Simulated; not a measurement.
# Se4I4As4, a composed functional: a self-consistent calculation at fixed positions

Program: an electronic-structure code (development build), plane waves with its own PAW datasets. The cell is strained, with displaced atoms. It was generated, and needn't be a real material.

## Input

Lengths are in Å, energies in eV and positions fractional. Keys for the starting density, mixing and convergence are left out.

```yaml
crystal:
  lattice:
    - [8.471688, 0.092272, -0.084104]
    - [0.04373, 4.138983, 0.038042]
    - [-0.725122, 0.081682, 9.818608]
  atoms:
    - { symbol: Se, position: [0.109988, 0.025567, 0.184271] }
    - { symbol: Se, position: [0.398162, 0.564448, 0.314802] }
    - { symbol: Se, position: [0.86999, 0.954473, 0.816702] }
    - { symbol: Se, position: [0.602555, 0.479125, 0.676771] }
    - { symbol: I, position: [0.24934, 0.517287, 0.910883] }
    - { symbol: I, position: [0.215119, 0.984484, 0.58483] }
    - { symbol: I, position: [0.728714, 0.517128, 0.092189] }
    - { symbol: I, position: [0.788721, 0.011468, 0.407759] }
    - { symbol: As, position: [0.36322, 0.162196, 0.129771] }
    - { symbol: As, position: [0.149451, 0.658157, 0.360473] }
    - { symbol: As, position: [0.630507, 0.914498, 0.860776] }
    - { symbol: As, position: [0.86788, 0.366274, 0.634316] }
kpoints:
  mp_grid: { grid: [2, 4, 2], shift: [0.5, 0.5, 0.5] }
magnetization:
  spin_polarized: false
scf:
  occupations: { method: fermi_dirac, width: 0.0805 }
  lower_state_search: "off"
hamiltonian:
  pseudopotentials: { kind: paw }
  xc: { exchange: r2scan, correlation: pbe }
basis:
  ecutwfc: 500
```

## Result

- Free energy: -71477.2201 eV per cell, -5956.4350 eV per atom (its zero depends on the PAW datasets)
- Energy extrapolated to zero smearing: -71477.2201 eV per cell
- Valence electrons: 192
- k-points at the start of the run: 8
- Spin: not polarised

Electrons near each atom are the smooth valence density's integral over a sphere (radii in Å: Se 1.40, I 1.40, As 1.40). The spheres may overlap, only waves up to 11 Å⁻¹ are summed, and the values aren't ionic charges.

| Atom | Electrons |
|---|---|
| Se 1 | 15.21 |
| Se 2 | 15.19 |
| Se 3 | 15.32 |
| Se 4 | 15.04 |
| I 5 | 15.06 |
| I 6 | 15.08 |
| I 7 | 15.04 |
| I 8 | 15.05 |
| As 9 | 13.90 |
| As 10 | 14.22 |
| As 11 | 14.06 |
| As 12 | 13.89 |

Long-wave Fourier components of the smooth valence density, as its integral over the cell times exp(-iG·r), in electrons:

| h k l | d, Å | Re | Im |
|---|---|---|---|
| 0 0 1 | 9.810 | -0.38 | -1.04 |
| 1 0 0 | 8.441 | 1.98 | -0.13 |
| 1 0 -1 | 6.681 | 21.2 | 0.08 |
| 1 0 1 | 6.149 | -44.8 | -0.07 |
| 0 0 2 | 4.905 | -18.9 | -0.76 |
| 1 0 -2 | 4.404 | 2.18 | -2.68 |
| 2 0 0 | 4.220 | -45.8 | -2.38 |
| 0 1 0 | 4.138 | 2.44 | 5.07 |
| 1 0 2 | 4.094 | 2.47 | -1.28 |
| 2 0 -1 | 4.000 | -6.04 | -2.21 |
| 0 1 1 | 3.838 | 0.48 | -0.96 |
| 0 1 -1 | 3.787 | -3.43 | -3.09 |
| 2 0 1 | 3.764 | 0.37 | -2.70 |
| 1 1 0 | 3.749 | 28.3 | 2.77 |

This state isn't known to be the ground state.
